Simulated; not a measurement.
# Si2C6, Hartree-Fock: a self-consistent calculation at fixed positions

Program: an electronic-structure code (development build), plane waves with its own PAW datasets. The cell is a known structure type with other elements put in, then strained and with its atoms displaced. It was generated, and needn't be a real material.

## Input

Lengths are in Å, energies in eV and positions fractional. Keys for the starting density, mixing and convergence are left out.

```yaml
crystal:
  lattice:
    - [2.781111, 0.017398, -0.021546]
    - [1.362523, -4.236124, 0.09151]
    - [0.054111, 0.159426, -6.631851]
  atoms:
    - { symbol: Si, position: [0.72434, 0.480439, 0.779502] }
    - { symbol: Si, position: [0.231325, 0.492351, 0.243823] }
    - { symbol: C, position: [0.448671, 0.15313, 0.756019] }
    - { symbol: C, position: [0.584362, 0.786969, 0.197522] }
    - { symbol: C, position: [0.062671, 0.764575, 0.961262] }
    - { symbol: C, position: [0.862806, 0.301609, 0.403887] }
    - { symbol: C, position: [0.797699, 0.298178, 0.086432] }
    - { symbol: C, position: [0.06899, 0.782819, 0.556283] }
kpoints:
  mp_grid: { grid: [5, 3, 2], shift: [0, 0, 0] }
magnetization:
  spin_polarized: false
scf:
  occupations: { method: fermi_dirac }
hamiltonian:
  pseudopotentials: { kind: paw }
  xc: hf
basis:
  ecutwfc: 420
```

## Result

The hybrid ran on the mesh above. Its free energy and density were then corrected to a 7×4×3 mesh, by adding the change that a PBE run showed between the two meshes.

- Free energy: -2685.7122 eV per cell, -335.7140 eV per atom (its zero depends on the PAW datasets)
- Valence electrons: 32
- k-points at the start of the run: 16
- Spin: not polarised

Electrons near each atom are the smooth valence density's integral over a sphere (radii in Å: Si 1.40, C 1.06). The spheres may overlap, only waves up to 11 Å⁻¹ are summed, and the values aren't ionic charges.

| Atom | Electrons |
|---|---|
| Si 1 | 3.98 |
| Si 2 | 5.31 |
| C 3 | 3.54 |
| C 4 | 3.64 |
| C 5 | 3.35 |
| C 6 | 3.48 |
| C 7 | 3.71 |
| C 8 | 3.06 |

Long-wave Fourier components of the smooth valence density, as its integral over the cell times exp(-iG·r), in electrons:

| h k l | d, Å | Re | Im |
|---|---|---|---|
| 0 0 1 | 6.625 | 2.21 | -1.66 |
| 0 1 0 | 4.241 | -2.56 | 0.07 |
| 0 1 -1 | 3.652 | -0.95 | -1.45 |
| 0 1 1 | 3.497 | 0.21 | 2.86 |
| 0 0 2 | 3.313 | -1.23 | -1.17 |
| 0 1 -2 | 2.674 | -1.89 | 2.32 |
| 1 0 0 | 2.652 | 1.61 | 1.98 |
| 1 1 0 | 2.633 | 1.62 | 0.18 |
| 0 1 2 | 2.552 | 1.09 | 1.08 |
| 1 0 1 | 2.488 | 1.53 | 0.47 |
| 1 1 -1 | 2.447 | 3.38 | 0.65 |
| 1 1 1 | 2.446 | -3.49 | -0.68 |
| 1 0 -1 | 2.437 | -3.24 | 0.91 |
| 0 0 3 | 2.208 | -1.03 | -1.60 |

This state isn't known to be the ground state.
